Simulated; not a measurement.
# Hf2K2PAs, PBE: a self-consistent calculation at fixed positions

Program: an electronic-structure code (development build), plane waves with its own PAW datasets. The cell is a crystal's, with a point defect. It was generated, and needn't be a real material.

## Input

Lengths are in Å, energies in eV and positions fractional. Keys for the starting density, mixing and convergence are left out.

```yaml
crystal:
  lattice:
    - [4.368289, 0.060302, -0.092548]
    - [0.060302, 4.371636, -0.076772]
    - [-0.166001, -0.137705, 8.043286]
  atoms:
    - { symbol: Hf, position: [0.963987, 0.988564, 0.974972] }
    - { symbol: Hf, position: [0.511099, 0.463636, 0.99833] }
    - { symbol: K, position: [0.502318, 0.996733, 0.653739] }
    - { symbol: K, position: [0.982638, 0.492376, 0.348815] }
    - { symbol: P, position: [0.514417, 0.998415, 0.202334] }
    - { symbol: As, position: [0.991496, 0.494829, 0.831353] }
kpoints:
  mp_grid: { grid: [4, 4, 3], shift: [0.0, 0.0, 0.0] }
magnetization:
  spin_polarized: false
scf:
  occupations: { method: fermi_dirac }
  lower_state_search: "off"
hamiltonian:
  pseudopotentials: { kind: paw }
  xc: pbe
basis:
  ecutwfc: 420
```

## Result

- Free energy: -40131.8173 eV per cell, -6688.6362 eV per atom (its zero depends on the PAW datasets)
- Energy extrapolated to zero smearing: -40131.7563 eV per cell
- Valence electrons: 90
- k-points at the start of the run: 26
- Spin: not polarised

Electrons near each atom are the smooth valence density's integral over a sphere (radii in Å: Hf 1.40, K 1.40, P 1.39, As 1.40). The spheres may overlap, only waves up to 11 Å⁻¹ are summed, and the values aren't ionic charges.

| Atom | Electrons |
|---|---|
| Hf 1 | 24.25 |
| Hf 2 | 24.18 |
| K 3 | 7.91 |
| K 4 | 7.89 |
| P 5 | 4.51 |
| As 6 | 14.62 |

Long-wave Fourier components of the smooth valence density, as its integral over the cell times exp(-iG·r), in electrons:

| h k l | d, Å | Re | Im |
|---|---|---|---|
| 0 0 1 | 8.034 | 47.4 | 12.2 |
| 0 1 0 | 4.369 | -8.45 | -3.83 |
| 1 0 0 | 4.364 | 8.52 | 8.01 |
| 0 0 2 | 4.017 | 26.8 | 15.4 |
| 1 0 -1 | 3.903 | 4.68 | 0.07 |
| 0 1 -1 | 3.893 | -4.41 | -3.27 |
| 0 1 1 | 3.785 | -4.70 | -3.10 |
| 1 0 1 | 3.771 | 3.53 | 11.4 |
| 1 1 0 | 3.129 | 11.8 | 6.50 |
| 1 -1 0 | 3.047 | 11.6 | -2.61 |
| 1 0 -2 | 3.018 | -2.81 | -19.6 |
| 0 1 -2 | 3.008 | 2.91 | 11.5 |
| 1 1 -1 | 2.970 | 34.2 | 12.2 |
| 0 1 2 | 2.908 | 3.50 | -16.2 |

This state isn't known to be the ground state.
